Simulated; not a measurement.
# S4Na6Au2, r2SCAN: a self-consistent calculation at fixed positions

Program: an electronic-structure code (development build), plane waves with its own PAW datasets. The cell is a slab in vacuum. It was generated, and needn't be a real material.

## Input

Lengths are in Å, energies in eV and positions fractional. Keys for the starting density, mixing and convergence are left out.

```yaml
crystal:
  lattice:
    - [6.985905, 0.0, 0.0]
    - [2.737062, 6.617643, 0.0]
    - [0.0, 0.0, 22.39417472]
  atoms:
    - { symbol: S, position: [0.421547, 0.426, 0.62043701] }
    - { symbol: S, position: [0.420638, 0.420498, 0.4030082] }
    - { symbol: S, position: [0.083088, 0.070607, 0.54809348] }
    - { symbol: S, position: [0.773392, 0.767974, 0.48556356] }
    - { symbol: Na, position: [0.749532, 0.478984, 0.57900173] }
    - { symbol: Na, position: [0.994812, 0.542115, 0.37956299] }
    - { symbol: Na, position: [0.347256, 0.081908, 0.45691414] }
    - { symbol: Na, position: [0.709819, 0.996724, 0.59658423] }
    - { symbol: Na, position: [0.205983, 0.608629, 0.51780002] }
    - { symbol: Na, position: [0.843223, 0.083161, 0.43799969] }
    - { symbol: Au, position: [0.236987, 0.236601, 0.59008426] }
    - { symbol: Au, position: [0.585771, 0.591836, 0.43931541] }
kpoints:
  mp_grid: { grid: [3, 3, 1], shift: [0.5, 0.0, 0.0] }
magnetization:
  spin_polarized: false
scf:
  occupations: { method: fermi_dirac, width: 0.0461 }
  lower_state_search: "off"
hamiltonian:
  pseudopotentials: { kind: paw }
  xc: r2scan
efield:
  axis: 3
  dipole_correction: true
basis:
  ecutwfc: 500
```

## Result

- Free energy: -38890.5518 eV per cell, -3240.8793 eV per atom (its zero depends on the PAW datasets)
- Energy extrapolated to zero smearing: -38890.5513 eV per cell
- Valence electrons: 116
- k-points at the start of the run: 5
- Spin: not polarised

Electrons near each atom are the smooth valence density's integral over a sphere (radii in Å: S 1.32, Na 1.40, Au 1.40). The spheres may overlap, only waves up to 11 Å⁻¹ are summed, and the values aren't ionic charges.

| Atom | Electrons |
|---|---|
| S 1 | 5.35 |
| S 2 | 5.52 |
| S 3 | 5.58 |
| S 4 | 5.35 |
| Na 5 | 8.23 |
| Na 6 | 8.18 |
| Na 7 | 8.23 |
| Na 8 | 8.16 |
| Na 9 | 8.25 |
| Na 10 | 8.21 |
| Au 11 | 18.18 |
| Au 12 | 18.09 |

Long-wave Fourier components of the smooth valence density, as its integral over the cell times exp(-iG·r), in electrons:

| h k l | d, Å | Re | Im |
|---|---|---|---|
| 0 0 1 | 22.394 | -102 | 3.59 |
| 0 0 2 | 11.197 | 64.1 | -4.69 |
| 0 0 3 | 7.465 | -19.1 | 2.15 |
| 0 1 0 | 6.618 | -17.1 | -11.5 |
| 1 0 0 | 6.455 | -9.41 | -2.39 |
| 0 1 1 | 6.346 | 25.8 | 15.9 |
| 0 1 -1 | 6.346 | 0.61 | 0.57 |
| 1 0 1 | 6.203 | 15.8 | 1.79 |
| 1 0 -1 | 6.203 | 0.99 | 1.50 |
| 1 1 0 | 5.879 | -10.8 | -2.85 |
| 0 1 2 | 5.697 | -24.2 | -11.6 |
| 0 1 -2 | 5.697 | 16.2 | 11.7 |
| 1 1 1 | 5.686 | 5.42 | -1.26 |
| 1 1 -1 | 5.686 | 11.1 | 9.64 |

This state isn't known to be the ground state.
